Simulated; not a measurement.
# Ca2Re2I2, PBE: a self-consistent calculation at fixed positions

Program: an electronic-structure code (development build), plane waves with its own PAW datasets. The cell is a known structure type with other elements put in, at an estimated volume. It was generated, and needn't be a real material.

## Input

Lengths are in Å, energies in eV and positions fractional. Keys for the starting density, mixing and convergence are left out.

```yaml
crystal:
  lattice:
    - [4.791089, 0.0, 0.0]
    - [0.0, 4.791089, 0.0]
    - [0.0, 0.0, 7.806854]
  atoms:
    - { symbol: Ca, position: [0.0, 0.5, 0.19] }
    - { symbol: Ca, position: [0.5, 0.0, 0.81] }
    - { symbol: Re, position: [0.0, 0.0, 0.0] }
    - { symbol: Re, position: [0.5, 0.5, 0.0] }
    - { symbol: I, position: [0.0, 0.5, 0.68] }
    - { symbol: I, position: [0.5, 0.0, 0.32] }
kpoints:
  mp_grid: { grid: [4, 4, 3], shift: [0.5, 0.5, 0.0] }
magnetization:
  spin_polarized: false
scf:
  occupations: { method: fermi_dirac }
  lower_state_search: "off"
hamiltonian:
  pseudopotentials: { kind: paw }
  xc: pbe
basis:
  ecutwfc: 420
```

## Result

- Free energy: -40388.4935 eV per cell, -6731.4156 eV per atom (its zero depends on the PAW datasets)
- Energy extrapolated to zero smearing: -40388.2577 eV per cell
- Valence electrons: 84
- k-points at the start of the run: 6
- Spin: not polarised

Electrons near each atom are the smooth valence density's integral over a sphere (radii in Å: Ca 1.40, Re 1.40, I 1.40). The spheres may overlap, only waves up to 11 Å⁻¹ are summed, and the values aren't ionic charges.

| Atom | Electrons |
|---|---|
| Ca 1 | 8.72 |
| Ca 2 | 8.72 |
| Re 3 | 13.35 |
| Re 4 | 13.35 |
| I 5 | 15.01 |
| I 6 | 15.01 |

Long-wave Fourier components of the smooth valence density, as its integral over the cell times exp(-iG·r), in electrons:

| h k l | d, Å | Re | Im |
|---|---|---|---|
| 0 0 1 | 7.807 | 20.7 | 0.00 |
| 0 1 1 | 4.083 | 0.00 | -9.70 |
| 0 1 -1 | 4.083 | 0.00 | 9.70 |
| 1 0 1 | 4.083 | 0.00 | 9.70 |
| 1 0 -1 | 4.083 | 0.00 | -9.70 |
| 0 0 2 | 3.903 | -4.60 | 0.00 |
| 1 1 0 | 3.388 | -16.1 | 0.00 |
| 1 -1 0 | 3.388 | -16.1 | 0.00 |
| 1 1 1 | 3.108 | 21.5 | 0.00 |
| 1 1 -1 | 3.108 | 21.5 | 0.00 |
| 1 -1 1 | 3.108 | 21.5 | 0.00 |
| 1 -1 -1 | 3.108 | 21.5 | 0.00 |
| 0 1 2 | 3.026 | 0.00 | 23.7 |
| 0 1 -2 | 3.026 | 0.00 | -23.7 |

This state isn't known to be the ground state.
